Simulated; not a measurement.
# P4Nb4Zr4, PBE: a self-consistent calculation at fixed positions

Program: an electronic-structure code (development build), plane waves with its own PAW datasets. The cell is a known structure type with other elements put in, at an estimated volume. It was generated, and needn't be a real material.

## Input

Lengths are in Å, energies in eV and positions fractional. Keys for the starting density, mixing and convergence are left out.

```yaml
crystal:
  lattice:
    - [6.758482, 0.0, 0.0]
    - [0.0, 3.621859, 0.0]
    - [0.0, 0.0, 8.095437]
  atoms:
    - { symbol: P, position: [0.765, 0.25, 0.613] }
    - { symbol: P, position: [0.735, 0.75, 0.113] }
    - { symbol: P, position: [0.265, 0.25, 0.887] }
    - { symbol: P, position: [0.235, 0.75, 0.387] }
    - { symbol: Nb, position: [0.126, 0.25, 0.544] }
    - { symbol: Nb, position: [0.374, 0.75, 0.044] }
    - { symbol: Nb, position: [0.626, 0.25, 0.956] }
    - { symbol: Nb, position: [0.874, 0.75, 0.456] }
    - { symbol: Zr, position: [0.035, 0.25, 0.173] }
    - { symbol: Zr, position: [0.465, 0.75, 0.673] }
    - { symbol: Zr, position: [0.535, 0.25, 0.327] }
    - { symbol: Zr, position: [0.965, 0.75, 0.827] }
kpoints:
  mp_grid: { grid: [3, 5, 3], shift: [0.5, 0.5, 0.0] }
magnetization:
  spin_polarized: false
scf:
  occupations: { method: fermi_dirac }
  lower_state_search: "off"
hamiltonian:
  pseudopotentials: { kind: paw }
  xc: pbe
basis:
  ecutwfc: 420
```

## Result

- Free energy: -37976.6593 eV per cell, -3164.7216 eV per atom (its zero depends on the PAW datasets)
- Energy extrapolated to zero smearing: -37976.5642 eV per cell
- Valence electrons: 120
- k-points at the start of the run: 12
- Spin: not polarised

Electrons near each atom are the smooth valence density's integral over a sphere (radii in Å: P 1.39, Nb 1.40, Zr 1.40). The spheres may overlap, only waves up to 11 Å⁻¹ are summed, and the values aren't ionic charges.

| Atom | Electrons |
|---|---|
| P 1 | 5.24 |
| P 2 | 5.24 |
| P 3 | 5.24 |
| P 4 | 5.24 |
| Nb 5 | 11.98 |
| Nb 6 | 11.98 |
| Nb 7 | 11.98 |
| Nb 8 | 11.98 |
| Zr 9 | 10.12 |
| Zr 10 | 10.12 |
| Zr 11 | 10.12 |
| Zr 12 | 10.12 |

Long-wave Fourier components of the smooth valence density, as its integral over the cell times exp(-iG·r), in electrons:

| h k l | d, Å | Re | Im |
|---|---|---|---|
| 1 0 1 | 5.188 | -12.1 | 0.00 |
| 1 0 -1 | 5.188 | -12.1 | 0.00 |
| 0 0 2 | 4.048 | 14.5 | 0.00 |
| 1 0 2 | 3.473 | -7.57 | 0.00 |
| 1 0 -2 | 3.473 | 7.57 | 0.00 |
| 2 0 0 | 3.379 | 15.3 | 0.00 |
| 0 1 1 | 3.306 | -9.43 | 0.00 |
| 0 1 -1 | 3.306 | 9.43 | 0.00 |
| 2 0 1 | 3.119 | -2.61 | 0.00 |
| 2 0 -1 | 3.119 | 2.61 | 0.00 |
| 1 1 1 | 2.970 | 10.9 | 0.00 |
| 1 1 -1 | 2.970 | 10.9 | 0.00 |
| 1 -1 1 | 2.970 | -10.9 | 0.00 |
| 1 -1 -1 | 2.970 | -10.9 | 0.00 |

This state isn't known to be the ground state.
